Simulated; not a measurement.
# SrF6Cr, PBE: a self-consistent calculation at fixed positions

Program: an electronic-structure code (development build), plane waves with its own PAW datasets. The cell is strained, with displaced atoms. It was generated, and needn't be a real material.

## Input

Lengths are in Å, energies in eV and positions fractional. Keys for the starting density, mixing and convergence are left out.

```yaml
crystal:
  lattice:
    - [3.629609, 2.096203, 2.336884]
    - [-3.629485, 2.095453, 2.337363]
    - [-0.000587, -4.193187, 2.338497]
  atoms:
    - { symbol: Sr, position: [0.499318, 0.492356, 0.520462] }
    - { symbol: F, position: [0.29017, 0.879163, 0.279744] }
    - { symbol: F, position: [0.232947, 0.234981, 0.87817] }
    - { symbol: F, position: [0.874783, 0.283905, 0.267526] }
    - { symbol: F, position: [0.713244, 0.14182, 0.745983] }
    - { symbol: F, position: [0.127494, 0.722868, 0.75825] }
    - { symbol: F, position: [0.724796, 0.741434, 0.127047] }
    - { symbol: Cr, position: [0.041655, 0.969187, 0.012399] }
kpoints:
  mp_grid: { grid: [4, 4, 4], shift: [0.5, 0.5, 0.5] }
magnetization:
  spin_polarized: true
scf:
  occupations: { method: fermi_dirac, width: 0.0207 }
hamiltonian:
  pseudopotentials: { kind: paw }
  xc: pbe
basis:
  ecutwfc: 420
```

## Result

- Free energy: -11777.8184 eV per cell, -1472.2273 eV per atom (its zero depends on the PAW datasets)
- Energy extrapolated to zero smearing: -11777.8179 eV per cell
- Valence electrons: 66
- k-points at the start of the run: 32
- Spin: collinear
- Total spin moment of the cell: about 2.0 μB

Electrons near each atom are the smooth valence density's integral over a sphere (radii in Å: Sr 1.40, F 0.96, Cr 1.40). The spheres may overlap, only waves up to 11 Å⁻¹ are summed, and the values aren't ionic charges. The spin moments are the program's own, from other spheres that don't overlap.

| Atom | Electrons | Spin moment, μB |
|---|---|---|
| Sr 1 | 7.95 | 0.00 |
| F 2 | 6.73 | 0.03 |
| F 3 | 6.73 | 0.00 |
| F 4 | 6.66 | -0.01 |
| F 5 | 6.67 | -0.02 |
| F 6 | 6.76 | 0.05 |
| F 7 | 6.67 | -0.02 |
| Cr 8 | 15.08 | 1.51 |

Long-wave Fourier components of the smooth valence density, as its integral over the cell times exp(-iG·r), in electrons:

| h k l | d, Å | Re | Im |
|---|---|---|---|
| 0 0 1 | 4.683 | 11.8 | -0.05 |
| 0 1 0 | 4.681 | 10.8 | 1.19 |
| 1 0 0 | 4.681 | 9.70 | -2.76 |
| 1 0 -1 | 3.631 | 10.0 | -2.09 |
| 0 1 -1 | 3.630 | 9.20 | 3.49 |
| 1 -1 0 | 3.630 | 6.02 | -4.63 |
| 0 1 1 | 3.063 | 18.3 | 1.29 |
| 1 0 1 | 3.062 | 18.2 | -2.59 |
| 1 1 0 | 3.062 | 15.6 | -3.31 |
| 1 -1 -1 | 2.869 | 11.5 | -2.83 |
| 1 1 -1 | 2.869 | 14.0 | -1.95 |
| 1 -1 1 | 2.869 | 13.2 | -3.82 |
| 0 0 2 | 2.341 | -7.29 | 0.94 |
| 0 2 0 | 2.340 | -8.11 | 2.29 |

This state isn't known to be the ground state.
